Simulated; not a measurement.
# V2O8Ta2, r2SCAN: a self-consistent calculation at fixed positions

Program: an electronic-structure code (development build), plane waves with its own PAW datasets. The cell is a known structure type with other elements put in, then strained and with its atoms displaced. It was generated, and needn't be a real material.

## Input

Lengths are in Å, energies in eV and positions fractional. Keys for the starting density, mixing and convergence are left out.

```yaml
crystal:
  lattice:
    - [-3.603554, 3.516065, 3.055304]
    - [3.556102, -3.542816, 3.031875]
    - [3.557071, 3.496332, -3.085578]
  atoms:
    - { symbol: V, position: [0.503353, 0.51182, 0.998575] }
    - { symbol: V, position: [0.224973, 0.723588, 0.480617] }
    - { symbol: O, position: [0.53282, 0.335122, 0.231375] }
    - { symbol: O, position: [0.078977, 0.355948, 0.274503] }
    - { symbol: O, position: [0.145639, 0.321454, 0.79188] }
    - { symbol: O, position: [0.070975, 0.769938, 0.695539] }
    - { symbol: O, position: [0.230747, 0.922389, 0.282878] }
    - { symbol: O, position: [0.657765, 0.506007, 0.789972] }
    - { symbol: O, position: [0.619291, 0.935966, 0.695633] }
    - { symbol: O, position: [0.690705, 0.865915, 0.214782] }
    - { symbol: Ta, position: [0.999185, 0.975454, 0.055362] }
    - { symbol: Ta, position: [0.757669, 0.261864, 0.453617] }
kpoints:
  mp_grid: { grid: [4, 4, 4], shift: [0.5, 0.0, 0.5] }
magnetization:
  spin_polarized: false
scf:
  occupations: { method: fermi_dirac }
  lower_state_search: "off"
hamiltonian:
  pseudopotentials: { kind: paw }
  xc: r2scan
basis:
  ecutwfc: 500
```

## Result

- Free energy: -30277.0914 eV per cell, -2523.0909 eV per atom (its zero depends on the PAW datasets)
- Energy extrapolated to zero smearing: -30276.9644 eV per cell
- Valence electrons: 100
- k-points at the start of the run: 32
- Spin: not polarised

Electrons near each atom are the smooth valence density's integral over a sphere (radii in Å: V 1.40, O 0.95, Ta 1.40). The spheres may overlap, only waves up to 11 Å⁻¹ are summed, and the values aren't ionic charges.

| Atom | Electrons |
|---|---|
| V 1 | 14.61 |
| V 2 | 13.79 |
| O 3 | 5.81 |
| O 4 | 5.81 |
| O 5 | 5.74 |
| O 6 | 5.69 |
| O 7 | 5.89 |
| O 8 | 5.75 |
| O 9 | 5.63 |
| O 10 | 5.86 |
| Ta 11 | 11.42 |
| Ta 12 | 11.14 |

Long-wave Fourier components of the smooth valence density, as its integral over the cell times exp(-iG·r), in electrons:

| h k l | d, Å | Re | Im |
|---|---|---|---|
| 1 -1 0 | 5.027 | 2.86 | -0.78 |
| 0 0 1 | 4.960 | -1.18 | -7.64 |
| 1 0 -1 | 4.660 | -3.96 | 4.44 |
| 0 1 -1 | 4.617 | 2.69 | 4.50 |
| 0 1 0 | 4.589 | -3.48 | 3.73 |
| 1 0 0 | 4.576 | 0.33 | -0.94 |
| 1 -1 -1 | 3.556 | 36.7 | -0.77 |
| 1 -1 1 | 3.506 | 34.9 | 1.50 |
| 1 1 -1 | 3.043 | 0.46 | 3.20 |
| 2 -1 -1 | 2.836 | -9.12 | -6.61 |
| 1 0 -2 | 2.821 | -4.62 | -1.11 |
| 1 -2 0 | 2.813 | -10.5 | 5.89 |
| 1 -2 1 | 2.807 | -13.7 | -17.8 |
| 2 -1 0 | 2.804 | -9.45 | 8.15 |

This state isn't known to be the ground state.
